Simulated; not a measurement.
# SrGe2Cd2, a composed functional: a self-consistent calculation at fixed positions

Program: an electronic-structure code (development build), plane waves with its own PAW datasets. The cell matches entry 7222881 of the Crystallography Open Database, at 0.987 times its volume per atom.

## Input

Lengths are in Å, energies in eV and positions fractional. Keys for the starting density, mixing and convergence are left out.

```yaml
crystal:
  lattice:
    - [0.0, 4.540586, 0.0]
    - [4.540586, 0.0, 0.0]
    - [2.270293, 2.270293, -5.790243]
  atoms:
    - { symbol: Sr, position: [0.0, 0.0, 0.0] }
    - { symbol: Ge, position: [0.391, 0.391, 0.218] }
    - { symbol: Ge, position: [0.609, 0.609, 0.782] }
    - { symbol: Cd, position: [0.75, 0.25, 0.5] }
    - { symbol: Cd, position: [0.25, 0.75, 0.5] }
kpoints:
  mp_grid: { grid: [3, 3, 2], shift: [0, 0, 0] }
magnetization:
  spin_polarized: false
scf:
  occupations: { method: gaussian, width: 0.2771 }
hamiltonian:
  pseudopotentials: { kind: paw }
  xc:
    exchange: pbe
    correlation: pbe
    exx: [{ coeff: 0.368, omega: 0.849 }, { coeff: 0.086 }]
basis:
  ecutwfc: 420
```

## Result

The hybrid ran on the mesh above. Its free energy and density were then corrected to a 4×4×3 mesh, by adding the change that a PBE run showed between the two meshes.

- Free energy: -28659.7970 eV per cell, -5731.9594 eV per atom (its zero depends on the PAW datasets)
- Valence electrons: 78
- k-points at the start of the run: 8
- Spin: not polarised

Electrons near each atom are the smooth valence density's integral over a sphere (radii in Å: Sr 1.40, Ge 1.40, Cd 1.40). The spheres may overlap, only waves up to 11 Å⁻¹ are summed, and the values aren't ionic charges.

| Atom | Electrons |
|---|---|
| Sr 1 | 7.97 |
| Ge 2 | 12.91 |
| Ge 3 | 12.91 |
| Cd 4 | 18.80 |
| Cd 5 | 18.80 |

Long-wave Fourier components of the smooth valence density, as its integral over the cell times exp(-iG·r), in electrons:

| h k l | d, Å | Re | Im |
|---|---|---|---|
| 0 0 1 | 5.790 | -22.8 | 0.00 |
| 0 1 0 | 4.227 | -11.3 | 0.00 |
| 0 1 1 | 4.227 | -11.3 | 0.00 |
| 1 0 0 | 4.227 | -11.3 | 0.00 |
| 1 0 1 | 4.227 | -11.3 | 0.00 |
| 1 1 1 | 3.211 | -3.18 | 0.00 |
| 1 -1 0 | 3.211 | -3.20 | 0.00 |
| 0 1 2 | 2.941 | 13.4 | 0.00 |
| 0 1 -1 | 2.941 | 13.4 | 0.00 |
| 1 0 2 | 2.941 | 13.4 | 0.00 |
| 1 0 -1 | 2.941 | 13.4 | 0.00 |
| 0 0 2 | 2.895 | 13.1 | 0.00 |
| 1 1 0 | 2.808 | 33.6 | 0.00 |
| 1 1 2 | 2.808 | 33.6 | 0.00 |

This state isn't known to be the ground state.
